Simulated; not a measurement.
# Au4Cu4, PBE: a self-consistent calculation at fixed positions

Program: an electronic-structure code (development build), plane waves with its own PAW datasets. The cell is a known structure type with other elements put in, then strained and with its atoms displaced. It was generated, and needn't be a real material.

## Input

Lengths are in Å, energies in eV and positions fractional. Keys for the starting density, mixing and convergence are left out.

```yaml
crystal:
  lattice:
    - [5.225413, 0.069884, 0.064034]
    - [0.077576, 5.910113, -0.082025]
    - [0.04226, -0.048765, 3.453412]
  atoms:
    - { symbol: Au, position: [0.968353, 0.205617, 0.260544] }
    - { symbol: Au, position: [0.004571, 0.799533, 0.736312] }
    - { symbol: Au, position: [0.493339, 0.292443, 0.241537] }
    - { symbol: Au, position: [0.486374, 0.680002, 0.750853] }
    - { symbol: Cu, position: [0.183197, 0.574238, 0.248822], spin: 1, spin_axis: [0.04081, 0.3106, 0.94966] }
    - { symbol: Cu, position: [0.791462, 0.420216, 0.772788], spin: 1, spin_axis: [-0.77754, 0.48087, -0.40522] }
    - { symbol: Cu, position: [0.703076, 0.897228, 0.261923], spin: 1, spin_axis: [0.81793, 0.20701, -0.53678] }
    - { symbol: Cu, position: [0.32315, 0.059193, 0.716048], spin: 1, spin_axis: [-0.19451, 0.02529, 0.98057] }
kpoints:
  mp_grid: { grid: [4, 3, 5], shift: [0.5, 0.5, 0.0] }
magnetization:
  noncollinear: true
  spin_orbit: false
scf:
  occupations: { method: fermi_dirac }
hamiltonian:
  pseudopotentials: { kind: paw }
  xc: pbe
basis:
  ecutwfc: 420
```

## Result

- Free energy: -79092.1180 eV per cell, -9886.5147 eV per atom (its zero depends on the PAW datasets)
- Energy extrapolated to zero smearing: -79092.0888 eV per cell
- Valence electrons: 152
- k-points at the start of the run: 60
- Spin: spinor wavefunctions, with every site's spin moment under 0.01 μB

Electrons near each atom are the smooth valence density's integral over a sphere (radii in Å: Au 1.40, Cu 1.40). The spheres may overlap, only waves up to 11 Å⁻¹ are summed, and the values aren't ionic charges.

| Atom | Electrons |
|---|---|
| Au 1 | 18.36 |
| Au 2 | 18.40 |
| Au 3 | 18.41 |
| Au 4 | 18.44 |
| Cu 5 | 19.40 |
| Cu 6 | 19.56 |
| Cu 7 | 19.27 |
| Cu 8 | 19.18 |

Long-wave Fourier components of the smooth valence density, as its integral over the cell times exp(-iG·r), in electrons:

| h k l | d, Å | Re | Im |
|---|---|---|---|
| 0 1 0 | 5.907 | -2.48 | 2.50 |
| 1 0 0 | 5.223 | -1.44 | 2.62 |
| 1 1 0 | 3.966 | 1.19 | 1.42 |
| 1 -1 0 | 3.861 | -5.25 | -2.07 |
| 0 0 1 | 3.452 | -3.34 | -0.46 |
| 0 1 -1 | 3.018 | 10.5 | -1.73 |
| 0 2 0 | 2.953 | -5.39 | 2.30 |
| 0 1 1 | 2.944 | -22.6 | -0.74 |
| 1 0 1 | 2.913 | 2.34 | -0.61 |
| 1 0 -1 | 2.847 | -2.57 | 7.40 |
| 1 -1 1 | 2.622 | 43.3 | -1.84 |
| 2 0 0 | 2.611 | -0.71 | 5.85 |
| 1 1 -1 | 2.604 | -40.6 | -5.43 |
| 1 1 1 | 2.604 | 46.5 | 5.04 |

This state isn't known to be the ground state.
